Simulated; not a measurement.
# O6Sc2Co2, r2SCAN0: a self-consistent calculation at fixed positions

Program: an electronic-structure code (development build), plane waves with its own PAW datasets. The cell is a known structure type with other elements put in, at an estimated volume. It was generated, and needn't be a real material.

## Input

Lengths are in Å, energies in eV and positions fractional. Keys for the starting density, mixing and convergence are left out.

```yaml
crystal:
  lattice:
    - [2.379776, -4.588111, 0.0]
    - [0.0, 2.911226, -4.270694]
    - [3.232961, 4.588111, 0.0]
  atoms:
    - { symbol: O, position: [0.49, 0.72, 0.64] }
    - { symbol: O, position: [0.28, 0.13, 0.64] }
    - { symbol: O, position: [0.87, 0.51, 0.64] }
    - { symbol: O, position: [0.51, 0.28, 0.36] }
    - { symbol: O, position: [0.72, 0.87, 0.36] }
    - { symbol: O, position: [0.13, 0.49, 0.36] }
    - { symbol: Sc, position: [0.151, 0.849, 0.453] }
    - { symbol: Sc, position: [0.849, 0.151, 0.547] }
    - { symbol: Co, position: [0.35, 0.65, 0.05] }
    - { symbol: Co, position: [0.65, 0.35, 0.95] }
kpoints:
  mp_grid: { grid: [3, 3, 2], shift: [0, 0, 0] }
magnetization:
  spin_polarized: false
scf:
  occupations: { method: fermi_dirac }
hamiltonian:
  pseudopotentials: { kind: paw }
  xc: r2scan0
basis:
  ecutwfc: 500
```

## Result

The hybrid ran on the mesh above. Its free energy and density were then corrected to a 4×4×4 mesh, by adding the change that an r2SCAN run showed between the two meshes.

- Free energy: -17938.0102 eV per cell, -1793.8010 eV per atom (its zero depends on the PAW datasets)
- Valence electrons: 92
- k-points at the start of the run: 10
- Spin: not polarised

Electrons near each atom are the smooth valence density's integral over a sphere (radii in Å: O 0.95, Sc 1.40, Co 1.39). The spheres may overlap, only waves up to 11 Å⁻¹ are summed, and the values aren't ionic charges.

| Atom | Electrons |
|---|---|
| O 1 | 5.73 |
| O 2 | 5.73 |
| O 3 | 5.73 |
| O 4 | 5.73 |
| O 5 | 5.73 |
| O 6 | 5.73 |
| Sc 7 | 11.13 |
| Sc 8 | 11.13 |
| Co 9 | 16.00 |
| Co 10 | 16.00 |

Long-wave Fourier components of the smooth valence density, as its integral over the cell times exp(-iG·r), in electrons:

| h k l | d, Å | Re | Im |
|---|---|---|---|
| 0 0 1 | 4.754 | -9.09 | 0.00 |
| 0 1 0 | 4.271 | -12.8 | 0.00 |
| 1 -1 -1 | 4.271 | -12.8 | 0.00 |
| 1 0 0 | 4.271 | -12.8 | 0.00 |
| 0 1 1 | 3.791 | -12.7 | 0.00 |
| 1 -1 0 | 3.791 | -12.7 | 0.00 |
| 1 0 -1 | 3.791 | -12.7 | 0.00 |
| 0 1 -1 | 2.789 | -24.0 | 0.00 |
| 1 -1 -2 | 2.789 | -24.0 | 0.00 |
| 1 0 1 | 2.789 | -24.0 | 0.00 |
| 1 -2 -1 | 2.584 | 23.2 | 0.00 |
| 1 1 0 | 2.584 | 23.2 | 0.00 |
| 2 -1 -1 | 2.584 | 23.2 | 0.00 |
| 0 1 2 | 2.405 | 3.45 | 0.00 |

This state isn't known to be the ground state.
